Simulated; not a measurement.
# FeSnRu2, PBE: a self-consistent calculation at fixed positions

Program: an electronic-structure code (development build), plane waves with its own PAW datasets. The cell is strained, with displaced atoms. It was generated, and needn't be a real material.

## Input

Lengths are in Å, energies in eV and positions fractional. Keys for the starting density, mixing and convergence are left out.

```yaml
crystal:
  lattice:
    - [0.003931, 3.131813, 3.019589]
    - [3.002473, -0.012384, 3.035904]
    - [3.058098, 3.203752, -0.068009]
  atoms:
    - { symbol: Fe, position: [0.976665, 0.923111, 0.043541] }
    - { symbol: Sn, position: [0.494026, 0.57785, 0.43619] }
    - { symbol: Ru, position: [0.160306, 0.244788, 0.333899] }
    - { symbol: Ru, position: [0.715736, 0.803999, 0.755757] }
kpoints:
  mp_grid: { grid: [5, 5, 5], shift: [0.0, 0.0, 0.0] }
magnetization:
  spin_polarized: false
scf:
  occupations: { method: fermi_dirac, width: 0.1224 }
  lower_state_search: "off"
hamiltonian:
  pseudopotentials: { kind: paw }
  xc: pbe
basis:
  ecutwfc: 420
```

## Result

- Free energy: -22259.5621 eV per cell, -5564.8905 eV per atom (its zero depends on the PAW datasets)
- Energy extrapolated to zero smearing: -22259.3863 eV per cell
- Valence electrons: 62
- k-points at the start of the run: 63
- Spin: not polarised

Electrons near each atom are the smooth valence density's integral over a sphere (radii in Å: Fe 1.40, Sn 1.40, Ru 1.40). The spheres may overlap, only waves up to 11 Å⁻¹ are summed, and the values aren't ionic charges.

| Atom | Electrons |
|---|---|
| Fe 1 | 15.97 |
| Sn 2 | 12.91 |
| Ru 3 | 15.45 |
| Ru 4 | 15.34 |

Long-wave Fourier components of the smooth valence density, as the integral over the cell of the density times exp(-iG·r), in electrons:

| h k l | d, Å | Re | Im |
|---|---|---|---|
| 0 0 1 | 3.638 | -1.82 | -5.58 |
| 0 1 0 | 3.551 | 6.90 | 9.52 |
| 1 1 1 | 3.534 | -0.14 | 4.95 |
| 1 0 0 | 3.530 | 6.63 | 2.93 |
| 1 0 1 | 3.173 | -0.69 | -0.04 |
| 1 1 0 | 3.061 | -1.10 | -1.14 |
| 0 1 1 | 3.028 | 1.81 | 9.94 |
| 0 1 -1 | 2.233 | 22.8 | 3.33 |
| 1 1 2 | 2.211 | 27.4 | -1.49 |
| 2 1 1 | 2.174 | 25.6 | 8.53 |
| 1 0 -1 | 2.171 | 23.0 | 9.07 |
| 1 -1 0 | 2.170 | 24.7 | 6.66 |
| 1 2 1 | 2.135 | 22.7 | 1.30 |
| 1 0 2 | 1.926 | 7.42 | -7.39 |

This state isn't known to be the ground state. Spin polarisation was switched off, and a magnetic state may lie much lower.
